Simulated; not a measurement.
# F12Br2Au2, PBE: a self-consistent calculation at fixed positions

Program: an electronic-structure code (development build), plane waves with its own PAW datasets. The cell is strained, with displaced atoms. It was generated, and needn't be a real material.

## Input

Lengths are in Å, energies in eV and positions fractional. Keys for the starting density, mixing and convergence are left out.

```yaml
crystal:
  lattice:
    - [5.454047, 0.084196, -0.115797]
    - [0.090641, 5.934805, -0.061832]
    - [-1.922637, -0.117772, 8.221936]
  atoms:
    - { symbol: F, position: [0.355926, 0.055022, 0.292817] }
    - { symbol: F, position: [0.643119, 0.569535, 0.706384] }
    - { symbol: F, position: [0.804007, 0.900168, 0.426541] }
    - { symbol: F, position: [0.189185, 0.405154, 0.580373] }
    - { symbol: F, position: [0.72337, 0.45655, 0.380565] }
    - { symbol: F, position: [0.284786, 0.95285, 0.610544] }
    - { symbol: F, position: [0.307081, 0.013099, 0.956343] }
    - { symbol: F, position: [0.710655, 0.513852, 0.043681] }
    - { symbol: F, position: [0.183274, 0.42423, 0.926146] }
    - { symbol: F, position: [0.813429, 0.920417, 0.079776] }
    - { symbol: Br, position: [0.446009, 0.235607, 0.669093] }
    - { symbol: Br, position: [0.543885, 0.758905, 0.325721] }
    - { symbol: Au, position: [0.260416, 0.239637, 0.094218] }
    - { symbol: Au, position: [0.742958, 0.741816, 0.913805] }
    - { symbol: F, position: [0.233872, 0.55323, 0.227701] }
    - { symbol: F, position: [0.766326, 0.053559, 0.765498] }
kpoints:
  mp_grid: { grid: [4, 3, 3], shift: [0.0, 0.5, 0.5] }
magnetization:
  spin_polarized: false
scf:
  occupations: { method: fermi_dirac, width: 0.0114 }
  lower_state_search: "off"
hamiltonian:
  pseudopotentials: { kind: paw }
  xc: pbe
basis:
  ecutwfc: 420
```

## Result

- Free energy: -41544.8327 eV per cell, -2596.5520 eV per atom (its zero depends on the PAW datasets)
- Energy extrapolated to zero smearing: -41544.8327 eV per cell
- Valence electrons: 136
- k-points at the start of the run: 19
- Spin: not polarised

Electrons near each atom are the smooth valence density's integral over a sphere (radii in Å: F 0.96, Br 1.40, Au 1.40). The spheres may overlap, only waves up to 11 Å⁻¹ are summed, and the values aren't ionic charges.

| Atom | Electrons |
|---|---|
| F 1 | 6.70 |
| F 2 | 6.67 |
| F 3 | 6.72 |
| F 4 | 6.70 |
| F 5 | 6.56 |
| F 6 | 6.58 |
| F 7 | 6.74 |
| F 8 | 6.74 |
| F 9 | 6.78 |
| F 10 | 6.87 |
| Br 11 | 6.59 |
| Br 12 | 6.66 |
| Au 13 | 18.51 |
| Au 14 | 18.72 |
| F 15 | 6.63 |
| F 16 | 6.62 |

Long-wave Fourier components of the smooth valence density, as its integral over the cell times exp(-iG·r), in electrons:

| h k l | d, Å | Re | Im |
|---|---|---|---|
| 0 0 1 | 8.178 | 24.7 | -1.03 |
| 0 1 0 | 5.932 | 0.84 | 1.05 |
| 1 0 0 | 5.283 | -14.2 | 0.20 |
| 1 0 -1 | 5.044 | 17.5 | 0.25 |
| 0 1 -1 | 4.849 | 3.98 | -1.16 |
| 0 1 1 | 4.755 | -5.48 | 1.54 |
| 0 0 2 | 4.089 | 11.2 | -1.78 |
| 1 0 1 | 4.008 | -9.49 | 0.47 |
| 1 1 0 | 3.995 | -40.9 | -3.22 |
| 1 1 -1 | 3.913 | -22.9 | -1.03 |
| 1 -1 0 | 3.897 | 36.6 | -2.63 |
| 1 -1 -1 | 3.775 | 23.5 | -1.55 |
| 1 0 -2 | 3.709 | 39.2 | 0.85 |
| 0 1 -2 | 3.399 | 22.1 | 0.13 |

This state isn't known to be the ground state.
